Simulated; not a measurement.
# SrPdSb3, PBEsol: a self-consistent calculation at fixed positions

Program: an electronic-structure code (development build), plane waves with its own PAW datasets. The cell is a known structure type with other elements put in, then strained and with its atoms displaced. It was generated, and needn't be a real material.

## Input

Lengths are in Å, energies in eV and positions fractional. Keys for the starting density, mixing and convergence are left out.

```yaml
crystal:
  lattice:
    - [-0.001256, 5.045836, -0.016196]
    - [5.015937, -0.001256, -0.017576]
    - [2.527943, 2.541276, -5.925895]
  atoms:
    - { symbol: Sr, position: [0.998537, 0.996221, 0.007919] }
    - { symbol: Pd, position: [0.66169, 0.673607, 0.671397] }
    - { symbol: Sb, position: [0.708392, 0.258345, 0.51123] }
    - { symbol: Sb, position: [0.183398, 0.758793, 0.520818] }
    - { symbol: Sb, position: [0.404864, 0.448, 0.196635] }
kpoints:
  mp_grid: { grid: [4, 4, 3], shift: [0.0, 0.5, 0.0] }
magnetization:
  spin_polarized: false
scf:
  occupations: { method: fermi_dirac }
  lower_state_search: "off"
hamiltonian:
  pseudopotentials: { kind: paw }
  xc: pbesol
basis:
  ecutwfc: 420
```

## Result

- Free energy: -29624.8893 eV per cell, -5924.9779 eV per atom (its zero depends on the PAW datasets)
- Energy extrapolated to zero smearing: -29624.8318 eV per cell
- Valence electrons: 73
- k-points at the start of the run: 24
- Spin: not polarised

Electrons near each atom are the smooth valence density's integral over a sphere (radii in Å: Sr 1.40, Pd 1.40, Sb 1.40). The spheres may overlap, only waves up to 11 Å⁻¹ are summed, and the values aren't ionic charges.

| Atom | Electrons |
|---|---|
| Sr 1 | 7.93 |
| Pd 2 | 17.38 |
| Sb 3 | 13.07 |
| Sb 4 | 13.13 |
| Sb 5 | 13.04 |

Long-wave Fourier components of the smooth valence density, as its integral over the cell times exp(-iG·r), in electrons:

| h k l | d, Å | Re | Im |
|---|---|---|---|
| 0 0 1 | 5.909 | -21.1 | 4.16 |
| 1 0 1 | 4.651 | -11.2 | -6.50 |
| 1 0 0 | 4.630 | -9.08 | 6.74 |
| 0 1 1 | 4.629 | -9.57 | -3.13 |
| 0 1 0 | 4.606 | -11.2 | 9.60 |
| 1 -1 0 | 3.558 | 9.69 | -4.15 |
| 1 1 1 | 3.556 | 8.35 | -7.44 |
| 1 0 2 | 3.115 | 19.7 | 8.04 |
| 0 1 2 | 3.109 | 22.7 | 5.86 |
| 1 0 -1 | 3.095 | 17.2 | -8.63 |
| 0 1 -1 | 3.087 | 17.0 | -8.89 |
| 1 1 2 | 3.060 | 17.6 | 2.88 |
| 1 -1 -1 | 3.049 | 16.1 | 6.78 |
| 1 -1 1 | 3.048 | 20.5 | 7.45 |

This state isn't known to be the ground state.
